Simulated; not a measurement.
# Eu2Lu2Cu2Te6, PBE: a self-consistent calculation at fixed positions

Program: an electronic-structure code (development build), plane waves with its own PAW datasets. The cell is strained, with displaced atoms. It was generated, and needn't be a real material.

## Input

Lengths are in Å, energies in eV and positions fractional. Keys for the starting density, mixing and convergence are left out.

```yaml
crystal:
  lattice:
    - [4.3083, 0.007114, -0.025799]
    - [2.142313, -7.084864, -0.043851]
    - [0.0668, -0.048167, -11.082775]
  atoms:
    - { symbol: Eu, position: [0.721276, 0.490153, 0.746231] }
    - { symbol: Eu, position: [0.248265, 0.507285, 0.24396] }
    - { symbol: Lu, position: [0.990322, 0.003229, 0.008609] }
    - { symbol: Lu, position: [0.99429, 0.989812, 0.49924] }
    - { symbol: Cu, position: [0.465313, 0.059761, 0.753313] }
    - { symbol: Cu, position: [0.530872, 0.939547, 0.257781] }
    - { symbol: Te, position: [0.055854, 0.83372, 0.751067] }
    - { symbol: Te, position: [0.931967, 0.147436, 0.252397] }
    - { symbol: Te, position: [0.351419, 0.285159, 0.941931] }
    - { symbol: Te, position: [0.625486, 0.721708, 0.435468] }
    - { symbol: Te, position: [0.647888, 0.710493, 0.057207] }
    - { symbol: Te, position: [0.341048, 0.308118, 0.564538] }
kpoints:
  mp_grid: { grid: [4, 3, 2], shift: [0.0, 0.0, 0.5] }
magnetization:
  spin_polarized: false
scf:
  occupations: { method: fermi_dirac }
  lower_state_search: "off"
hamiltonian:
  pseudopotentials: { kind: paw }
  xc: pbe
basis:
  ecutwfc: 420
```

## Result

- Free energy: -102127.1711 eV per cell, -8510.5976 eV per atom (its zero depends on the PAW datasets)
- Energy extrapolated to zero smearing: -102126.2302 eV per cell
- Valence electrons: 218
- k-points at the start of the run: 12
- Spin: not polarised

Electrons near each atom are the smooth valence density's integral over a sphere (radii in Å: Eu 1.40, Lu 1.40, Cu 1.40, Te 1.40). The spheres may overlap, only waves up to 11 Å⁻¹ are summed, and the values aren't ionic charges.

| Atom | Electrons |
|---|---|
| Eu 1 | 14.72 |
| Eu 2 | 14.71 |
| Lu 3 | 22.81 |
| Lu 4 | 22.80 |
| Cu 5 | 18.43 |
| Cu 6 | 18.57 |
| Te 7 | 14.27 |
| Te 8 | 14.33 |
| Te 9 | 14.23 |
| Te 10 | 14.27 |
| Te 11 | 14.20 |
| Te 12 | 14.19 |

Long-wave Fourier components of the smooth valence density, as its integral over the cell times exp(-iG·r), in electrons:

| h k l | d, Å | Re | Im |
|---|---|---|---|
| 0 0 1 | 11.082 | 0.05 | -1.30 |
| 0 1 0 | 7.088 | 50.9 | 2.40 |
| 0 1 1 | 5.995 | 11.6 | -6.19 |
| 0 1 -1 | 5.948 | -11.5 | 0.78 |
| 0 0 2 | 5.541 | -7.02 | -0.77 |
| 0 1 2 | 4.384 | 11.0 | 4.48 |
| 0 1 -2 | 4.347 | 13.9 | -3.10 |
| 1 0 0 | 4.126 | -1.25 | 0.60 |
| 1 1 0 | 4.118 | 1.35 | 4.20 |
| 1 0 1 | 3.878 | 6.41 | -1.44 |
| 1 1 1 | 3.878 | -9.97 | -0.52 |
| 1 0 -1 | 3.855 | -5.01 | 3.08 |
| 1 1 -1 | 3.842 | 7.69 | 0.11 |
| 0 0 3 | 3.694 | 3.53 | -3.50 |

This state isn't known to be the ground state.
